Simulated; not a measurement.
# Si2Er2Al, PBE: a self-consistent calculation at fixed positions

Program: an electronic-structure code (development build), plane waves with its own PAW datasets. The cell matches entry 1526750 of the Crystallography Open Database, at 0.986 times its volume per atom.

## Input

Lengths are in Å, energies in eV and positions fractional. Keys for the starting density, mixing and convergence are left out.

```yaml
crystal:
  lattice:
    - [-4.24381341, 2.8456289, 1.99577156]
    - [4.24381341, -2.8456289, 1.99577156]
    - [4.24381341, 2.8456289, -1.99577156]
  atoms:
    - { symbol: Si, position: [0.79, 0.5, 0.29] }
    - { symbol: Si, position: [0.21, 0.5, 0.71] }
    - { symbol: Er, position: [0.5, 0.21218, 0.71218] }
    - { symbol: Er, position: [0.5, 0.78782, 0.28782] }
    - { symbol: Al, position: [0.0, 0.0, 0.0] }
kpoints:
  mp_grid: { grid: [6, 5, 4], shift: [0.5, 0.0, 0.5] }
magnetization:
  spin_polarized: true
scf:
  occupations: { method: fermi_dirac, width: 0.1043 }
hamiltonian:
  pseudopotentials: { kind: paw }
  xc: pbe
basis:
  ecutwfc: 420
```

## Result

- Free energy: -25986.6503 eV per cell, -5197.3301 eV per atom (its zero depends on the PAW datasets)
- Energy extrapolated to zero smearing: -25986.5112 eV per cell
- Valence electrons: 55
- k-points at the start of the run: 60
- Spin: collinear
- Total spin moment of the cell: about 5.3 μB

Electrons near each atom are the smooth valence density's integral over a sphere (radii in Å: Si 1.40, Er 1.40, Al 1.40). The spheres may overlap, only waves up to 11 Å⁻¹ are summed, and the values aren't ionic charges. The spin moments are the program's own, from other spheres that don't overlap.

| Atom | Electrons | Spin moment, μB |
|---|---|---|
| Si 1 | 3.56 | 0.00 |
| Si 2 | 3.56 | 0.00 |
| Er 3 | 20.02 | 2.66 |
| Er 4 | 20.02 | 2.66 |
| Al 5 | 2.21 | -0.01 |

Long-wave Fourier components of the smooth valence density, as its integral over the cell times exp(-iG·r), in electrons:

| h k l | d, Å | Re | Im |
|---|---|---|---|
| 0 0 1 | 4.727 | -8.16 | 0.00 |
| 1 -1 0 | 4.727 | -8.16 | 0.00 |
| 1 -1 -1 | 4.244 | -25.2 | 0.00 |
| 0 1 0 | 3.612 | 5.13 | 0.00 |
| 1 0 -1 | 3.612 | 5.14 | 0.00 |
| 0 1 -1 | 3.268 | -29.1 | 0.00 |
| 1 0 0 | 3.268 | -29.1 | 0.00 |
| 1 -1 1 | 2.846 | 26.5 | 0.00 |
| 0 1 1 | 2.589 | 23.6 | 0.00 |
| 1 0 -2 | 2.589 | 23.6 | 0.00 |
| 1 -2 0 | 2.589 | 23.6 | 0.00 |
| 2 -1 -1 | 2.589 | 23.6 | 0.00 |
| 1 -1 -2 | 2.533 | 16.5 | 0.00 |
| 2 -2 -1 | 2.533 | 16.5 | 0.00 |

This state isn't known to be the ground state. An open f shell has many self-consistent states, and a run often ends in a higher one.
